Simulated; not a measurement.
# Au2I6Cs2, PBE: a self-consistent calculation at fixed positions

Program: an electronic-structure code (development build), plane waves with its own PAW datasets. The cell is strained, with displaced atoms. It was generated, and needn't be a real material.

## Input

Lengths are in Å, energies in eV and positions fractional. Keys for the starting density, mixing and convergence are left out.

```yaml
crystal:
  lattice:
    - [-0.225, 8.111809, 0.004588]
    - [7.770504, -0.225, -0.067137]
    - [3.821751, 3.940056, -5.988521]
  atoms:
    - { symbol: Au, position: [0.962728, 0.039245, 0.012833] }
    - { symbol: Au, position: [0.499394, 0.479257, 0.983495] }
    - { symbol: I, position: [0.257223, 0.243437, 0.982126] }
    - { symbol: I, position: [0.199132, 0.753695, 0.030144] }
    - { symbol: I, position: [0.768889, 0.782066, 0.029236] }
    - { symbol: I, position: [0.756165, 0.1935, 0.040217] }
    - { symbol: I, position: [0.709738, 0.670732, 0.638018] }
    - { symbol: I, position: [0.31392, 0.310489, 0.406724] }
    - { symbol: Cs, position: [0.789649, 0.241271, 0.476176] }
    - { symbol: Cs, position: [0.234198, 0.741845, 0.51098] }
kpoints:
  mp_grid: { grid: [3, 3, 3], shift: [0.5, 0.5, 0.0] }
magnetization:
  spin_polarized: false
scf:
  occupations: { method: fermi_dirac }
  lower_state_search: "off"
hamiltonian:
  pseudopotentials: { kind: paw }
  xc: pbe
basis:
  ecutwfc: 420
```

## Result

- Free energy: -82717.0278 eV per cell, -8271.7028 eV per atom (its zero depends on the PAW datasets)
- Energy extrapolated to zero smearing: -82717.0245 eV per cell
- Valence electrons: 158
- k-points at the start of the run: 14
- Spin: not polarised

Electrons near each atom are the smooth valence density's integral over a sphere (radii in Å: Au 1.40, I 1.40, Cs 1.40). The spheres may overlap, only waves up to 11 Å⁻¹ are summed, and the values aren't ionic charges.

| Atom | Electrons |
|---|---|
| Au 1 | 18.51 |
| Au 2 | 18.51 |
| I 3 | 15.22 |
| I 4 | 15.08 |
| I 5 | 15.26 |
| I 6 | 15.70 |
| I 7 | 15.76 |
| I 8 | 15.19 |
| Cs 9 | 6.68 |
| Cs 10 | 6.68 |

Long-wave Fourier components of the smooth valence density, as the integral over the cell of the density times exp(-iG·r), in electrons:

| h k l | d, Å | Re | Im |
|---|---|---|---|
| 1 0 0 | 6.701 | -1.37 | 5.00 |
| 1 0 1 | 6.698 | -0.72 | 2.09 |
| 0 1 1 | 6.553 | 2.16 | -9.88 |
| 0 1 0 | 6.453 | -3.96 | -6.33 |
| 0 0 1 | 5.957 | 55.8 | -4.54 |
| 1 -1 0 | 5.770 | 48.8 | 3.90 |
| 1 1 1 | 5.452 | 49.4 | 5.41 |
| 1 -1 -1 | 4.171 | 15.8 | -1.14 |
| 1 -1 1 | 4.118 | 23.4 | 13.8 |
| 2 0 1 | 4.051 | 13.4 | 2.32 |
| 1 1 2 | 4.045 | 21.2 | 10.4 |
| 1 1 0 | 3.999 | 18.9 | 13.2 |
| 0 2 1 | 3.880 | 12.7 | 0.08 |
| 1 0 -1 | 3.566 | 17.9 | 8.37 |

This state isn't known to be the ground state.
